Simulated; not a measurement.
# Zn8La4, a composed functional: a self-consistent calculation at fixed positions

Program: an electronic-structure code (development build), plane waves with its own PAW datasets. The cell is a slab in vacuum. It was generated, and needn't be a real material.

## Input

Lengths are in Å, energies in eV and positions fractional. Keys for the starting density, mixing and convergence are left out.

```yaml
crystal:
  lattice:
    - [6.130455, 0.0, 0.0]
    - [-1.161974, 5.634416, 0.0]
    - [0.0, 0.0, 18.138261]
  atoms:
    - { symbol: Zn, position: [0.997741, 0.093009, 0.101291] }
    - { symbol: Zn, position: [0.2799, 0.780225, 0.323668] }
    - { symbol: Zn, position: [0.404826, 0.447017, 0.099203] }
    - { symbol: Zn, position: [0.648937, 0.153074, 0.318294] }
    - { symbol: Zn, position: [0.148511, 0.734636, 0.03666] }
    - { symbol: Zn, position: [0.370137, 0.454126, 0.241594] }
    - { symbol: Zn, position: [0.77924, 0.367058, 0.03104] }
    - { symbol: Zn, position: [0.026847, 0.047447, 0.248084] }
    - { symbol: La, position: [0.939598, 0.574639, 0.186731] }
    - { symbol: La, position: [0.225463, 0.295676, 0.404561] }
    - { symbol: La, position: [0.499274, 0.984516, 0.165971] }
    - { symbol: La, position: [0.750897, 0.697349, 0.390546] }
kpoints:
  mp_grid: { grid: [3, 3, 1], shift: [0.0, 0.0, 0.0] }
magnetization:
  spin_polarized: false
scf:
  occupations: { method: cold, width: 0.0748 }
  lower_state_search: "off"
hamiltonian:
  pseudopotentials: { kind: paw }
  xc: { exchange: { rpw86: 0.66, b88: 0.34 }, correlation: pbe }
basis:
  ecutwfc: 420
```

## Result

- Free energy: -51915.4781 eV per cell, -4326.2898 eV per atom (its zero depends on the PAW datasets)
- Energy extrapolated to zero smearing: -51915.4797 eV per cell
- Valence electrons: 140
- k-points at the start of the run: 5
- Spin: not polarised

Electrons near each atom are the smooth valence density's integral over a sphere (radii in Å: Zn 1.40, La 1.40). The spheres may overlap, only waves up to 11 Å⁻¹ are summed, and the values aren't ionic charges.

| Atom | Electrons |
|---|---|
| Zn 1 | 11.19 |
| Zn 2 | 11.26 |
| Zn 3 | 11.16 |
| Zn 4 | 11.16 |
| Zn 5 | 11.04 |
| Zn 6 | 11.30 |
| Zn 7 | 11.04 |
| Zn 8 | 11.25 |
| La 9 | 8.22 |
| La 10 | 8.18 |
| La 11 | 8.20 |
| La 12 | 8.15 |

Long-wave Fourier components of the smooth valence density, as its integral over the cell times exp(-iG·r), in electrons:

| h k l | d, Å | Re | Im |
|---|---|---|---|
| 0 0 1 | 18.138 | 25.5 | -95.9 |
| 0 0 2 | 9.069 | -15.7 | -11.6 |
| 0 0 3 | 6.046 | 19.8 | -19.3 |
| 1 0 0 | 6.004 | 5.70 | -12.6 |
| 1 0 1 | 5.700 | -0.63 | -0.04 |
| 1 0 -1 | 5.700 | 22.0 | -1.38 |
| 0 1 0 | 5.634 | -5.09 | -6.91 |
| 0 1 1 | 5.381 | -13.0 | -6.61 |
| 0 1 -1 | 5.381 | -2.94 | -1.45 |
| 1 0 2 | 5.006 | 6.05 | -1.39 |
| 1 0 -2 | 5.006 | 11.6 | 15.5 |
| 0 1 2 | 4.786 | -19.3 | 6.21 |
| 0 1 -2 | 4.786 | -6.55 | -4.19 |
| 1 -1 0 | 4.598 | 0.51 | 0.25 |

This state isn't known to be the ground state.
